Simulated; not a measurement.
# Nb3P3, r2SCAN: a self-consistent calculation at fixed positions

Program: an electronic-structure code (development build), plane waves with its own PAW datasets. The cell is a known structure type with other elements put in, at an estimated volume. It was generated, and needn't be a real material.

## Input

Lengths are in Å, energies in eV and positions fractional. Keys for the starting density, mixing and convergence are left out.

```yaml
crystal:
  lattice:
    - [2.87321793, 4.97655724, 0.0]
    - [-2.87321793, 4.97655724, 0.0]
    - [0.0, 0.0, 3.22287995]
  atoms:
    - { symbol: Nb, position: [0.0, 0.0, 0.0] }
    - { symbol: P, position: [0.5, 0.5, 0.0] }
    - { symbol: P, position: [0.5, 0.0, 0.0] }
    - { symbol: P, position: [0.0, 0.5, 0.0] }
    - { symbol: Nb, position: [0.3333, 0.3334, 0.5] }
    - { symbol: Nb, position: [0.6666, 0.6667, 0.5] }
kpoints:
  mp_grid: { grid: [4, 4, 6], shift: [0.0, 0.0, 0.5] }
magnetization:
  spin_polarized: false
scf:
  occupations: { method: gaussian, width: 0.0189 }
  lower_state_search: "off"
hamiltonian:
  pseudopotentials: { kind: paw }
  xc: r2scan
basis:
  ecutwfc: 500
```

## Result

- Free energy: -15967.3985 eV per cell, -2661.2331 eV per atom (its zero depends on the PAW datasets)
- Energy extrapolated to zero smearing: -15967.3981 eV per cell
- Valence electrons: 54
- k-points at the start of the run: 21
- Spin: not polarised

Electrons near each atom are the smooth valence density's integral over a sphere (radii in Å: Nb 1.40, P 1.39). The spheres may overlap, only waves up to 11 Å⁻¹ are summed, and the values aren't ionic charges.

| Atom | Electrons |
|---|---|
| Nb 1 | 11.04 |
| P 2 | 5.51 |
| P 3 | 5.51 |
| P 4 | 5.51 |
| Nb 5 | 12.24 |
| Nb 6 | 12.24 |

Long-wave Fourier components of the smooth valence density, as its integral over the cell times exp(-iG·r), in electrons:

| h k l | d, Å | Re | Im |
|---|---|---|---|
| 0 1 0 | 4.977 | -3.53 | 0.00 |
| 1 0 0 | 4.977 | -3.53 | 0.00 |
| 1 1 0 | 4.977 | -3.52 | 0.00 |
| 0 0 1 | 3.223 | -1.33 | 0.00 |
| 1 -1 0 | 2.873 | 17.8 | 0.01 |
| 1 2 0 | 2.873 | 17.8 | 0.00 |
| 2 1 0 | 2.873 | 17.8 | 0.00 |
| 0 1 1 | 2.705 | 10.5 | 0.00 |
| 0 1 -1 | 2.705 | 10.5 | 0.00 |
| 1 0 1 | 2.705 | 10.5 | 0.00 |
| 1 0 -1 | 2.705 | 10.5 | 0.00 |
| 1 1 1 | 2.705 | 10.5 | 0.00 |
| 1 1 -1 | 2.705 | 10.5 | 0.00 |
| 0 2 0 | 2.488 | 3.29 | 0.00 |

This state isn't known to be the ground state.
